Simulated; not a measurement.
# SiH4, r2SCAN50: a self-consistent calculation at fixed positions

Program: an electronic-structure code (development build), plane waves with its own PAW datasets. The system is an isolated atom, molecule or cluster in a periodic box.

## Input

Lengths are in Å, energies in eV and positions fractional. Keys for the starting density, mixing and convergence are left out.

```yaml
crystal:
  lattice:
    - [12.335782, 0.0, 0.0]
    - [0.0, 12.27166, 0.0]
    - [0.0, 0.0, 12.570808]
  atoms:
    - { symbol: Si, position: [0.476119793, 0.465733531, 0.500875956] }
    - { symbol: H, position: [0.583195311, 0.41898261, 0.488105558] }
    - { symbol: H, position: [0.416804689, 0.447429061, 0.409012049] }
    - { symbol: H, position: [0.42925505, 0.429102911, 0.590987951] }
    - { symbol: H, position: [0.486512505, 0.58101739, 0.510273746] }
kpoints:
  mp_grid: { grid: [1, 1, 1], shift: [0, 0, 0] }
magnetization:
  spin_polarized: false
scf:
  occupations: { method: fermi_dirac, width: 0.0674 }
hamiltonian:
  pseudopotentials: { kind: paw }
  xc: r2scan50
basis:
  ecutwfc: 500
```

## Result

- Free energy: -702.2422 eV per cell, -140.4484 eV per atom (its zero depends on the PAW datasets)
- Valence electrons: 8
- k-points at the start of the run: 1
- Spin: not polarised

Electrons near each atom are the smooth valence density's integral over a sphere (radii in Å: Si 1.40, H 0.66). The spheres may overlap, only waves up to 11 Å⁻¹ are summed, and the values aren't ionic charges.

| Atom | Electrons |
|---|---|
| Si 1 | 4.37 |
| H 2 | 0.75 |
| H 3 | 0.79 |
| H 4 | 0.82 |
| H 5 | 0.77 |

Long-wave Fourier components of the smooth valence density, as its integral over the cell times exp(-iG·r), in electrons:

| h k l | d, Å | Re | Im |
|---|---|---|---|
| 0 0 1 | 12.571 | -7.31 | 0.00 |
| 1 0 0 | 12.336 | -7.22 | -1.04 |
| 0 1 0 | 12.272 | -7.13 | -1.52 |
| 1 0 1 | 8.805 | 6.62 | 0.81 |
| 1 0 -1 | 8.805 | 6.60 | 0.88 |
| 0 1 1 | 8.781 | 6.50 | 1.34 |
| 0 1 -1 | 8.781 | 6.52 | 1.30 |
| 1 1 0 | 8.700 | 6.27 | 2.26 |
| 1 -1 0 | 8.700 | 6.59 | -0.31 |
| 1 1 1 | 7.154 | -5.77 | -1.93 |
| 1 1 -1 | 7.154 | -5.80 | -1.89 |
| 1 -1 1 | 7.154 | -5.99 | 0.37 |
| 1 -1 -1 | 7.154 | -5.99 | 0.29 |
| 0 0 2 | 6.285 | 5.56 | -0.01 |

This state isn't known to be the ground state.
